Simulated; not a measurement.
# Fe8C8O24, r2SCAN: a self-consistent calculation at fixed positions

Program: an electronic-structure code (development build), plane waves with its own PAW datasets. The cell is a slab in vacuum. It was generated, and needn't be a real material.

## Input

Lengths are in Å, energies in eV and positions fractional. Keys for the starting density, mixing and convergence are left out.

```yaml
crystal:
  lattice:
    - [4.295871, 0.0, 0.0]
    - [2.215669, -3.614515, 0.0]
    - [0.0, 0.0, 27.363648]
  atoms:
    - { symbol: Fe, position: [0.796474, 0.790895, 0.093797] }
    - { symbol: Fe, position: [0.508112, 0.426325, 0.240231] }
    - { symbol: Fe, position: [0.179773, 0.061934, 0.389299] }
    - { symbol: Fe, position: [0.868948, 0.709711, 0.534823] }
    - { symbol: Fe, position: [0.462138, 0.450994, 0.020327] }
    - { symbol: Fe, position: [0.146207, 0.096, 0.163689] }
    - { symbol: Fe, position: [0.845431, 0.732895, 0.312262] }
    - { symbol: Fe, position: [0.532607, 0.38483, 0.461993] }
    - { symbol: C, position: [0.15927, 0.094409, 0.054504] }
    - { symbol: C, position: [0.815186, 0.758216, 0.204056] }
    - { symbol: C, position: [0.51788, 0.404442, 0.350979] }
    - { symbol: C, position: [0.21303, 0.026214, 0.49776] }
    - { symbol: C, position: [0.470558, 0.435006, 0.1295] }
    - { symbol: C, position: [0.167253, 0.070641, 0.276945] }
    - { symbol: C, position: [0.860245, 0.73026, 0.424337] }
    - { symbol: C, position: [0.558139, 0.356963, 0.574751] }
    - { symbol: O, position: [0.845758, 0.393406, 0.053871] }
    - { symbol: O, position: [0.544525, 0.045161, 0.203742] }
    - { symbol: O, position: [0.217485, 0.689785, 0.348446] }
    - { symbol: O, position: [0.917319, 0.325806, 0.498172] }
    - { symbol: O, position: [0.436164, 0.101002, 0.055978] }
    - { symbol: O, position: [0.104513, 0.757473, 0.202134] }
    - { symbol: O, position: [0.788288, 0.420868, 0.350164] }
    - { symbol: O, position: [0.507017, 0.025424, 0.499293] }
    - { symbol: O, position: [0.110862, 0.84235, 0.05535] }
    - { symbol: O, position: [0.820412, 0.467435, 0.203407] }
    - { symbol: O, position: [0.515028, 0.110939, 0.350603] }
    - { symbol: O, position: [0.202951, 0.758893, 0.498667] }
    - { symbol: O, position: [0.77093, 0.157556, 0.128786] }
    - { symbol: O, position: [0.438968, 0.780191, 0.276459] }
    - { symbol: O, position: [0.157154, 0.428275, 0.424114] }
    - { symbol: O, position: [0.828574, 0.0622, 0.571198] }
    - { symbol: O, position: [0.187111, 0.427448, 0.129935] }
    - { symbol: O, position: [0.869002, 0.093534, 0.277796] }
    - { symbol: O, position: [0.56111, 0.724734, 0.425041] }
    - { symbol: O, position: [0.27605, 0.343273, 0.572746] }
    - { symbol: O, position: [0.469595, 0.72673, 0.130602] }
    - { symbol: O, position: [0.153336, 0.384113, 0.277157] }
    - { symbol: O, position: [0.844705, 0.010085, 0.423665] }
    - { symbol: O, position: [0.53878, 0.656973, 0.572074] }
kpoints:
  mp_grid: { grid: [5, 5, 1], shift: [0.5, 0.0, 0.0] }
magnetization:
  spin_polarized: false
scf:
  occupations: { method: fermi_dirac, width: 0.0385 }
  lower_state_search: "off"
hamiltonian:
  pseudopotentials: { kind: paw }
  xc: r2scan
basis:
  ecutwfc: 500
```

## Result

- Free energy: -51508.0871 eV per cell, -1287.7022 eV per atom (its zero depends on the PAW datasets)
- Energy extrapolated to zero smearing: -51508.0540 eV per cell
- Valence electrons: 304
- k-points at the start of the run: 13
- Spin: not polarised

Electrons near each atom are the smooth valence density's integral over a sphere (radii in Å: Fe 1.40, C 1.06, O 0.95). The spheres may overlap, only waves up to 11 Å⁻¹ are summed, and the values aren't ionic charges.

| Atom | Electrons |
|---|---|
| Fe 1 | 18.22 |
| Fe 2 | 18.63 |
| Fe 3 | 18.03 |
| Fe 4 | 18.29 |
| Fe 5 | 16.60 |
| Fe 6 | 18.55 |
| Fe 7 | 18.59 |
| Fe 8 | 18.27 |
| C 9 | 6.85 |
| C 10 | 7.08 |
| C 11 | 6.83 |
| C 12 | 6.91 |
| C 13 | 6.83 |
| C 14 | 6.74 |
| C 15 | 6.78 |
| C 16 | 6.85 |
| O 17 | 6.18 |
| O 18 | 6.36 |
| O 19 | 6.29 |
| O 20 | 6.26 |
| O 21 | 6.32 |
| O 22 | 6.25 |
| O 23 | 6.32 |
| O 24 | 6.25 |
| O 25 | 6.33 |
| O 26 | 6.34 |
| O 27 | 6.24 |
| O 28 | 6.41 |
| O 29 | 6.36 |
| O 30 | 6.42 |
| O 31 | 6.27 |
| O 32 | 6.27 |
| O 33 | 6.29 |
| O 34 | 6.30 |
| O 35 | 6.21 |
| O 36 | 6.09 |
| O 37 | 6.33 |
| O 38 | 6.24 |
| O 39 | 6.43 |
| O 40 | 6.12 |

Long-wave Fourier components of the smooth valence density, as its integral over the cell times exp(-iG·r), in electrons:

| h k l | d, Å | Re | Im |
|---|---|---|---|
| 0 0 1 | 27.364 | -46.8 | -150 |
| 0 0 2 | 13.682 | 35.7 | -25.9 |
| 0 0 3 | 9.121 | -28.5 | -21.6 |
| 0 0 4 | 6.841 | 11.9 | -34.2 |
| 0 0 5 | 5.473 | -6.38 | -0.80 |
| 0 0 6 | 4.561 | -7.51 | -21.7 |
| 0 0 7 | 3.909 | 10.2 | -4.93 |
| 1 1 0 | 3.723 | 7.01 | 9.51 |
| 1 1 1 | 3.689 | 2.19 | -4.20 |
| 1 1 -1 | 3.689 | 10.1 | 0.63 |
| 1 0 0 | 3.663 | -8.00 | 8.39 |
| 1 0 1 | 3.630 | -4.95 | -8.47 |
| 1 0 -1 | 3.630 | -4.01 | -4.93 |
| 0 1 0 | 3.615 | -10.0 | 2.37 |

This state isn't known to be the ground state.
